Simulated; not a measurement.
# Ir4Lu4Si4, a composed functional: a self-consistent calculation at fixed positions

Program: an electronic-structure code (development build), plane waves with its own PAW datasets. The cell is strained, with displaced atoms. It was generated, and needn't be a real material.

## Input

Lengths are in Å, energies in eV and positions fractional. Keys for the starting density, mixing and convergence are left out.

```yaml
crystal:
  lattice:
    - [6.523927, 0.000739, -0.002677]
    - [0.000459, 4.132146, -0.013649]
    - [-0.002994, -0.024547, 7.456449]
  atoms:
    - { symbol: Ir, position: [0.357945, 0.247797, 0.462567] }
    - { symbol: Ir, position: [0.154082, 0.698783, 0.929736] }
    - { symbol: Ir, position: [0.816456, 0.258958, 0.035069] }
    - { symbol: Ir, position: [0.652512, 0.703226, 0.57029] }
    - { symbol: Lu, position: [0.996011, 0.18809, 0.698712] }
    - { symbol: Lu, position: [0.529825, 0.729408, 0.181306] }
    - { symbol: Lu, position: [0.500825, 0.182758, 0.841754] }
    - { symbol: Lu, position: [0.035458, 0.736615, 0.351627] }
    - { symbol: Si, position: [0.173755, 0.185387, 0.125935] }
    - { symbol: Si, position: [0.304234, 0.804382, 0.597452] }
    - { symbol: Si, position: [0.689113, 0.214213, 0.39306] }
    - { symbol: Si, position: [0.783554, 0.757266, 0.871392] }
kpoints:
  mp_grid: { grid: [3, 4, 3], shift: [0.5, 0.0, 0.5] }
magnetization:
  spin_polarized: false
scf:
  occupations: { method: fermi_dirac, width: 0.0962 }
  lower_state_search: "off"
hamiltonian:
  pseudopotentials: { kind: paw }
  xc: { exchange: { pbe: 0.15, rpbe: 0.85 }, correlation: pbe }
basis:
  ecutwfc: 420
```

## Result

- Free energy: -109320.6776 eV per cell, -9110.0565 eV per atom (its zero depends on the PAW datasets)
- Energy extrapolated to zero smearing: -109320.5963 eV per cell
- Valence electrons: 184
- k-points at the start of the run: 19
- Spin: not polarised

Electrons near each atom are the smooth valence density's integral over a sphere (radii in Å: Ir 1.40, Lu 1.40, Si 1.40). The spheres may overlap, only waves up to 11 Å⁻¹ are summed, and the values aren't ionic charges.

| Atom | Electrons |
|---|---|
| Ir 1 | 16.48 |
| Ir 2 | 16.11 |
| Ir 3 | 16.32 |
| Ir 4 | 16.33 |
| Lu 5 | 23.18 |
| Lu 6 | 23.04 |
| Lu 7 | 23.27 |
| Lu 8 | 23.07 |
| Si 9 | 3.64 |
| Si 10 | 4.46 |
| Si 11 | 3.99 |
| Si 12 | 4.16 |

Long-wave Fourier components of the smooth valence density, as its integral over the cell times exp(-iG·r), in electrons:

| h k l | d, Å | Re | Im |
|---|---|---|---|
| 0 0 1 | 7.456 | 0.58 | 7.97 |
| 1 0 0 | 6.524 | -3.77 | 2.09 |
| 1 0 -1 | 4.912 | -7.66 | 1.85 |
| 1 0 1 | 4.908 | -9.74 | 12.0 |
| 0 1 0 | 4.132 | 5.46 | 1.93 |
| 0 0 2 | 3.728 | -3.82 | 10.3 |
| 0 1 -1 | 3.624 | -43.8 | -21.0 |
| 0 1 1 | 3.604 | 44.9 | 6.28 |
| 1 1 0 | 3.491 | 2.48 | 0.88 |
| 1 -1 0 | 3.490 | -3.00 | -2.92 |
| 2 0 0 | 3.262 | 47.8 | -16.1 |
| 1 0 -2 | 3.238 | -26.3 | -7.34 |
| 1 0 2 | 3.236 | 20.1 | 6.84 |
| 1 1 -1 | 3.169 | 17.5 | 0.75 |

This state isn't known to be the ground state.
